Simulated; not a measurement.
# SrO6GeTe, PBE: a self-consistent calculation at fixed positions

Program: an electronic-structure code (development build), plane waves with its own PAW datasets. The cell is strained, with displaced atoms. It was generated, and needn't be a real material.

## Input

Lengths are in Å, energies in eV and positions fractional. Keys for the starting density, mixing and convergence are left out.

```yaml
crystal:
  lattice:
    - [2.439789, 4.330516, 0.034648]
    - [-2.579757, 4.411326, -0.034793]
    - [0.074078, -8.9e-05, 5.345289]
  atoms:
    - { symbol: Sr, position: [0.96928, 0.036386, 0.981974] }
    - { symbol: O, position: [0.445724, 0.60967, 0.282582] }
    - { symbol: O, position: [0.984297, 0.363519, 0.320493] }
    - { symbol: O, position: [0.643946, 0.999693, 0.291909] }
    - { symbol: O, position: [0.914682, 0.697402, 0.679168] }
    - { symbol: O, position: [0.597096, 0.450819, 0.711989] }
    - { symbol: O, position: [0.382376, 0.013374, 0.683231] }
    - { symbol: Ge, position: [0.712085, 0.633434, 0.509615] }
    - { symbol: Te, position: [0.292384, 0.33753, 0.487076] }
kpoints:
  mp_grid: { grid: [4, 4, 4], shift: [0.0, 0.5, 0.0] }
magnetization:
  spin_polarized: false
scf:
  occupations: { method: fermi_dirac }
  lower_state_search: "off"
hamiltonian:
  pseudopotentials: { kind: paw }
  xc: pbe
basis:
  ecutwfc: 420
```

## Result

- Free energy: -18218.5499 eV per cell, -2024.2833 eV per atom (its zero depends on the PAW datasets)
- Energy extrapolated to zero smearing: -18218.5499 eV per cell
- Valence electrons: 76
- k-points at the start of the run: 32
- Spin: not polarised

Electrons near each atom are the smooth valence density's integral over a sphere (radii in Å: Sr 1.40, O 0.95, Ge 1.40, Te 1.40). The spheres may overlap, only waves up to 11 Å⁻¹ are summed, and the values aren't ionic charges.

| Atom | Electrons |
|---|---|
| Sr 1 | 8.08 |
| O 2 | 5.65 |
| O 3 | 6.08 |
| O 4 | 5.72 |
| O 5 | 6.03 |
| O 6 | 5.79 |
| O 7 | 5.83 |
| Ge 8 | 16.79 |
| Te 9 | 15.34 |

Long-wave Fourier components of the smooth valence density, as the integral over the cell of the density times exp(-iG·r), in electrons:

| h k l | d, Å | Re | Im |
|---|---|---|---|
| 0 0 1 | 5.344 | -28.2 | 0.19 |
| 0 1 0 | 4.412 | -10.9 | -0.80 |
| 1 1 0 | 4.369 | -12.1 | -4.28 |
| 1 0 0 | 4.291 | -6.16 | 6.01 |
| 0 1 -1 | 3.443 | 21.6 | -1.55 |
| 1 0 1 | 3.386 | 9.42 | -0.02 |
| 1 1 1 | 3.384 | 21.8 | 1.46 |
| 1 1 -1 | 3.381 | 20.0 | 2.59 |
| 0 1 1 | 3.363 | 14.1 | 0.17 |
| 1 0 -1 | 3.307 | 11.0 | -0.77 |
| 0 0 2 | 2.672 | 1.92 | -0.11 |
| 1 2 0 | 2.555 | 5.71 | 6.32 |
| 1 -1 0 | 2.508 | 15.6 | -1.20 |
| 2 1 0 | 2.485 | 5.93 | 1.54 |

This state isn't known to be the ground state.
